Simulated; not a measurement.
# ClSn2, PBE: a self-consistent calculation at fixed positions

Program: an electronic-structure code (development build), plane waves with its own PAW datasets. The cell is a known structure type with other elements put in, at an estimated volume. It was generated, and needn't be a real material.

## Input

Lengths are in Å, energies in eV and positions fractional. Keys for the starting density, mixing and convergence are left out.

```yaml
crystal:
  lattice:
    - [0.0, 3.318677, 3.318677]
    - [3.318677, 0.0, 3.318677]
    - [3.318677, 3.318677, 0.0]
  atoms:
    - { symbol: Cl, position: [0.0, 0.0, 0.0] }
    - { symbol: Sn, position: [0.25, 0.25, 0.25] }
    - { symbol: Sn, position: [0.75, 0.75, 0.75] }
kpoints:
  mp_grid: { grid: [5, 5, 5], shift: [0.0, 0.0, 0.0] }
magnetization:
  spin_polarized: false
scf:
  occupations: { method: gaussian, width: 0.0111 }
  lower_state_search: "off"
hamiltonian:
  pseudopotentials: { kind: paw }
  xc: pbe
basis:
  ecutwfc: 420
```

## Result

- Free energy: -13126.7203 eV per cell, -4375.5734 eV per atom (its zero depends on the PAW datasets)
- Energy extrapolated to zero smearing: -13126.7197 eV per cell
- Valence electrons: 35
- k-points at the start of the run: 10
- Spin: not polarised

Electrons near each atom are the smooth valence density's integral over a sphere (radii in Å: Cl 1.28, Sn 1.40). The spheres may overlap, only waves up to 11 Å⁻¹ are summed, and the values aren't ionic charges.

| Atom | Electrons |
|---|---|
| Cl 1 | 6.31 |
| Sn 2 | 12.11 |
| Sn 3 | 12.11 |

Long-wave Fourier components of the smooth valence density, as its integral over the cell times exp(-iG·r), in electrons:

| h k l | d, Å | Re | Im |
|---|---|---|---|
| 0 0 1 | 3.832 | 4.51 | 0.00 |
| 0 1 0 | 3.832 | 4.51 | 0.00 |
| 1 0 0 | 3.832 | 4.51 | 0.00 |
| 1 1 1 | 3.832 | 4.51 | 0.00 |
| 0 1 1 | 3.319 | -13.6 | 0.00 |
| 1 0 1 | 3.319 | -13.6 | 0.00 |
| 1 1 0 | 3.319 | -13.6 | 0.00 |
| 0 1 -1 | 2.347 | 15.0 | 0.00 |
| 1 0 -1 | 2.347 | 15.0 | 0.00 |
| 1 1 2 | 2.347 | 15.0 | 0.00 |
| 1 2 1 | 2.347 | 15.0 | 0.00 |
| 1 -1 0 | 2.347 | 15.0 | 0.00 |
| 2 1 1 | 2.347 | 15.0 | 0.00 |
| 0 1 2 | 2.001 | 1.40 | 0.00 |

This state isn't known to be the ground state.
